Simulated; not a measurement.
# CoFe, LDA: a self-consistent calculation at fixed positions

Program: an electronic-structure code (development build), plane waves with its own PAW datasets. The cell is a known structure type with other elements put in, at an estimated volume. It was generated, and needn't be a real material.

## Input

Lengths are in Å, energies in eV and positions fractional. Keys for the starting density, mixing and convergence are left out.

```yaml
crystal:
  lattice:
    - [2.55679607, 0.0, 0.0]
    - [-1.27839804, 2.21425035, 0.0]
    - [0.0, 0.0, 4.14200964]
  atoms:
    - { symbol: Co, position: [0.333333333, 0.666666667, 0.25], spin: 2.9, spin_axis: [0.0, 0.0, 1.0] }
    - { symbol: Fe, position: [0.666666667, 0.333333333, 0.75], spin: 3.87, spin_axis: [0.51034, 0.0, -0.85997] }
kpoints:
  mp_grid: { grid: [8, 8, 4], shift: [0.0, 0.0, 0.5] }
magnetization:
  noncollinear: true
  spin_orbit: false
scf:
  occupations: { method: gaussian, width: 0.0607 }
hamiltonian:
  pseudopotentials: { kind: paw }
  xc: lda
basis:
  ecutwfc: 420
```

## Result

The moments were held by a constraint that the input above leaves out: spin_locking {"lock_directions": true}.

- Free energy: -9482.1031 eV per cell, -4741.0516 eV per atom (its zero depends on the PAW datasets)
- Energy extrapolated to zero smearing: -9482.1001 eV per cell
- Valence electrons: 33
- k-points at the start of the run: 20
- Spin: spinor wavefunctions
- Total spin moment of the cell: about (0.6, 0.0, 0.0) μB

Electrons near each atom are the smooth valence density's integral over a sphere (radii in Å: Co 1.39, Fe 1.40). The spheres may overlap, only waves up to 11 Å⁻¹ are summed, and the values aren't ionic charges. The spin moments are the program's own, under a smooth weight round each atom that overlaps its neighbours', so an atom can show some of a neighbour's spin and they needn't add up to the total.

| Atom | Electrons | Spin moment (x, y, z), μB |
|---|---|---|
| Co 1 | 16.91 | 0.01, 0.00, 0.97 |
| Fe 2 | 15.93 | 0.60, 0.00, -0.99 |

Long-wave Fourier components of the smooth valence density, as its integral over the cell times exp(-iG·r), in electrons:

| h k l | d, Å | Re | Im |
|---|---|---|---|
| 0 0 1 | 4.142 | 0.00 | -1.10 |
| 1 0 0 | 2.214 | -9.74 | -1.02 |
| 1 -1 0 | 2.214 | -9.74 | 1.02 |
| 0 1 0 | 2.214 | -9.74 | 1.02 |
| 0 0 2 | 2.071 | -18.4 | 0.00 |
| 1 0 1 | 1.953 | -15.1 | 0.59 |
| 1 0 -1 | 1.953 | 15.1 | -0.59 |
| 1 -1 1 | 1.953 | 15.1 | 0.59 |
| 1 -1 -1 | 1.953 | -15.1 | -0.59 |
| 0 1 1 | 1.953 | 15.1 | 0.59 |
| 0 1 -1 | 1.953 | -15.1 | -0.59 |
| 0 1 2 | 1.512 | 6.56 | -0.99 |
| 0 1 -2 | 1.512 | 6.56 | -0.99 |
| 1 0 2 | 1.512 | 6.56 | 0.99 |
